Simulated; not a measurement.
# Cd6Er2, PBE: a self-consistent calculation at fixed positions

Program: an electronic-structure code (development build), plane waves with its own PAW datasets. The cell is a known structure type with other elements put in, at an estimated volume. It was generated, and needn't be a real material.

## Input

Lengths are in Å, energies in eV and positions fractional. Keys for the starting density, mixing and convergence are left out.

```yaml
crystal:
  lattice:
    - [3.47491862, 5.35938692, 0.0]
    - [3.47491862, -5.35938692, 0.0]
    - [0.0, 0.0, -4.77234005]
  atoms:
    - { symbol: Cd, position: [0.8249, 0.1751, 0.75], spin: 0.0 }
    - { symbol: Cd, position: [0.1751, 0.8249, 0.25], spin: 0.0 }
    - { symbol: Er, position: [0.3679, 0.6321, 0.75], spin: 3.0 }
    - { symbol: Er, position: [0.6321, 0.3679, 0.25], spin: 3.0 }
    - { symbol: Cd, position: [0.3079, 0.1179, 0.75], spin: 0.0 }
    - { symbol: Cd, position: [0.6921, 0.8821, 0.25], spin: 0.0 }
    - { symbol: Cd, position: [0.1179, 0.3079, 0.25], spin: 0.0 }
    - { symbol: Cd, position: [0.8821, 0.6921, 0.75], spin: 0.0 }
kpoints:
  mp_grid: { grid: [3, 3, 4], shift: [0.5, 0.5, 0.0] }
magnetization:
  spin_polarized: true
  magnetic_field: -36.04
scf:
  occupations: { method: gaussian, width: 0.0274 }
hamiltonian:
  pseudopotentials: { kind: paw }
  xc: pbe
basis:
  ecutwfc: 420
```

## Result

- Free energy: -73703.0819 eV per cell, -9212.8852 eV per atom (its zero depends on the PAW datasets)
- Energy extrapolated to zero smearing: -73703.0777 eV per cell
- Valence electrons: 164
- k-points at the start of the run: 19 (the crystal's symmetry wasn't imposed)
- Spin: collinear
- Total spin moment of the cell: about -5.2 μB

Electrons near each atom are the smooth valence density's integral over a sphere (radii in Å: Cd 1.40, Er 1.40). The spheres may overlap, only waves up to 11 Å⁻¹ are summed, and the values aren't ionic charges. The spin moments are the program's own, from other spheres that don't overlap.

| Atom | Electrons | Spin moment, μB |
|---|---|---|
| Cd 1 | 18.82 | 0.00 |
| Cd 2 | 18.82 | 0.00 |
| Er 3 | 19.93 | -2.56 |
| Er 4 | 19.93 | -2.56 |
| Cd 5 | 18.85 | 0.00 |
| Cd 6 | 18.85 | 0.00 |
| Cd 7 | 18.85 | 0.00 |
| Cd 8 | 18.85 | 0.00 |

Long-wave Fourier components of the smooth valence density, as its integral over the cell times exp(-iG·r), in electrons:

| h k l | d, Å | Re | Im |
|---|---|---|---|
| 0 1 0 | 5.831 | 3.72 | 0.00 |
| 1 0 0 | 5.831 | 3.72 | 0.00 |
| 1 -1 0 | 5.359 | 1.80 | 0.00 |
| 0 1 1 | 3.693 | -4.80 | 0.00 |
| 0 1 -1 | 3.693 | 4.80 | 0.00 |
| 1 0 1 | 3.693 | 4.80 | 0.00 |
| 1 0 -1 | 3.693 | -4.80 | 0.00 |
| 1 -1 1 | 3.564 | -0.38 | 0.00 |
| 1 -1 -1 | 3.564 | 0.39 | 0.00 |
| 1 1 0 | 3.475 | 8.29 | 0.00 |
| 1 -2 0 | 3.178 | -6.68 | 0.00 |
| 2 -1 0 | 3.178 | -6.68 | 0.00 |
| 0 2 0 | 2.916 | -35.4 | 0.00 |
| 2 0 0 | 2.916 | -35.4 | 0.00 |

This state isn't known to be the ground state. An open f shell has many self-consistent states, and a run often ends in a higher one.
